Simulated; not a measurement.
# Ag2Sn2Dy2Ge, a composed functional: a self-consistent calculation at fixed positions

Program: an electronic-structure code (development build), plane waves with its own PAW datasets. The cell is a crystal's, with a point defect. It was generated, and needn't be a real material.

## Input

Lengths are in Å, energies in eV and positions fractional. Keys for the starting density, mixing and convergence are left out.

```yaml
crystal:
  lattice:
    - [4.897651, 0.036363, -0.002173]
    - [-2.417334, 4.177557, 0.062016]
    - [-0.003407, 0.110332, 7.651309]
  atoms:
    - { symbol: Ag, position: [0.653356, 0.33075, 0.314316] }
    - { symbol: Ag, position: [0.318896, 0.666898, 0.800725] }
    - { symbol: Sn, position: [0.659586, 0.331201, 0.702262] }
    - { symbol: Sn, position: [0.337076, 0.64848, 0.211802] }
    - { symbol: Dy, position: [0.975424, 0.981963, 0.001539] }
    - { symbol: Dy, position: [0.994656, 0.998056, 0.499656] }
    - { symbol: Ge, position: [0.416154, 0.614053, 0.476429] }
kpoints:
  mp_grid: { grid: [4, 4, 3], shift: [0.5, 0.5, 0.0] }
magnetization:
  spin_polarized: false
scf:
  occupations: { method: gaussian, width: 0.2449 }
  lower_state_search: "off"
hamiltonian:
  pseudopotentials: { kind: paw }
  xc:
    exchange: { pbe: { weight: 1.0, kappa: 0.619, mu: 0.1226 } }
    correlation: pbe
basis:
  ecutwfc: 420
```

## Result

- Free energy: -52097.2191 eV per cell, -7442.4599 eV per atom (its zero depends on the PAW datasets)
- Energy extrapolated to zero smearing: -52096.4549 eV per cell
- Valence electrons: 120
- k-points at the start of the run: 24
- Spin: not polarised

Electrons near each atom are the smooth valence density's integral over a sphere (radii in Å: Ag 1.40, Sn 1.40, Dy 1.40, Ge 1.40). The spheres may overlap, only waves up to 11 Å⁻¹ are summed, and the values aren't ionic charges.

| Atom | Electrons |
|---|---|
| Ag 1 | 18.18 |
| Ag 2 | 18.14 |
| Sn 3 | 12.30 |
| Sn 4 | 12.72 |
| Dy 5 | 17.82 |
| Dy 6 | 18.13 |
| Ge 7 | 13.81 |

Long-wave Fourier components of the smooth valence density, as its integral over the cell times exp(-iG·r), in electrons:

| h k l | d, Å | Re | Im |
|---|---|---|---|
| 0 0 1 | 7.649 | -15.1 | -1.79 |
| 1 0 0 | 4.257 | -5.35 | -4.27 |
| 1 -1 0 | 4.202 | 10.1 | 11.0 |
| 0 1 0 | 4.194 | -4.16 | 8.57 |
| 0 0 2 | 3.824 | 1.33 | 12.2 |
| 1 0 1 | 3.741 | 17.5 | -3.09 |
| 0 1 1 | 3.723 | 1.58 | 9.35 |
| 1 -1 -1 | 3.707 | 1.61 | 7.04 |
| 1 0 -1 | 3.698 | 3.85 | -8.93 |
| 1 -1 1 | 3.659 | -7.93 | -0.13 |
| 0 1 -1 | 3.633 | 15.2 | 5.80 |
| 0 1 2 | 2.868 | 32.5 | 0.51 |
| 1 0 2 | 2.865 | 33.9 | -6.12 |
| 1 -1 -2 | 2.850 | 43.4 | 12.0 |

This state isn't known to be the ground state.
